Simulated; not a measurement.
# Mg2Cu4O6, PBE: a self-consistent calculation at fixed positions

Program: an electronic-structure code (development build), plane waves with its own PAW datasets. The cell is disordered. It was generated, and needn't be a real material.

## Input

Lengths are in Å, energies in eV and positions fractional. Keys for the starting density, mixing and convergence are left out.

```yaml
crystal:
  lattice:
    - [5.277316, -0.216232, -1.029614]
    - [1.274194, 5.197235, 0.036086]
    - [0.663466, 0.280198, 4.57063]
  atoms:
    - { symbol: Mg, position: [0.418564, 0.179558, 0.399725] }
    - { symbol: Mg, position: [0.684118, 0.738209, 0.661926] }
    - { symbol: Cu, position: [0.451101, 0.612759, 0.108939] }
    - { symbol: Cu, position: [0.022477, 0.023695, 0.670568] }
    - { symbol: Cu, position: [0.151079, 0.477703, 0.73515] }
    - { symbol: Cu, position: [0.967856, 0.201536, 0.143059] }
    - { symbol: O, position: [0.348061, 0.102047, 0.949184] }
    - { symbol: O, position: [0.975324, 0.778762, 0.046576] }
    - { symbol: O, position: [0.729947, 0.920559, 0.228802] }
    - { symbol: O, position: [0.291742, 0.782125, 0.463291] }
    - { symbol: O, position: [0.73597, 0.405012, 0.427414] }
    - { symbol: O, position: [0.115601, 0.515219, 0.271938] }
kpoints:
  mp_grid: { grid: [4, 4, 4], shift: [0.0, 0.5, 0.0] }
magnetization:
  spin_polarized: false
scf:
  occupations: { method: fermi_dirac }
  lower_state_search: "off"
hamiltonian:
  pseudopotentials: { kind: paw }
  xc: pbe
basis:
  ecutwfc: 420
```

## Result

- Free energy: -33739.8789 eV per cell, -2811.6566 eV per atom (its zero depends on the PAW datasets)
- Energy extrapolated to zero smearing: -33739.7708 eV per cell
- Valence electrons: 132
- k-points at the start of the run: 32
- Spin: not polarised

Electrons near each atom are the smooth valence density's integral over a sphere (radii in Å: Mg 1.40, Cu 1.40, O 0.95). The spheres may overlap, only waves up to 11 Å⁻¹ are summed, and the values aren't ionic charges.

| Atom | Electrons |
|---|---|
| Mg 1 | 9.26 |
| Mg 2 | 9.18 |
| Cu 3 | 18.50 |
| Cu 4 | 18.58 |
| Cu 5 | 18.51 |
| Cu 6 | 18.60 |
| O 7 | 5.49 |
| O 8 | 5.45 |
| O 9 | 5.52 |
| O 10 | 5.57 |
| O 11 | 5.55 |
| O 12 | 5.54 |

Long-wave Fourier components of the smooth valence density, as its integral over the cell times exp(-iG·r), in electrons:

| h k l | d, Å | Re | Im |
|---|---|---|---|
| 1 0 0 | 5.266 | 20.1 | -16.2 |
| 0 1 0 | 5.218 | -3.57 | -2.00 |
| 0 0 1 | 4.592 | 2.76 | -3.99 |
| 1 1 0 | 4.143 | 10.3 | -7.71 |
| 0 1 1 | 3.656 | -12.8 | 3.79 |
| 1 0 -1 | 3.591 | -10.5 | -18.7 |
| 1 -1 0 | 3.384 | 17.8 | 31.0 |
| 1 0 1 | 3.344 | 9.23 | 14.4 |
| 0 1 -1 | 3.271 | 0.51 | -1.46 |
| 1 1 1 | 3.127 | -2.14 | -16.7 |
| 1 1 -1 | 3.028 | 15.5 | 6.65 |
| 1 -1 -1 | 2.893 | -0.24 | 8.09 |
| 2 0 0 | 2.633 | 22.9 | -1.30 |
| 0 2 0 | 2.609 | 7.54 | -22.0 |

This state isn't known to be the ground state.
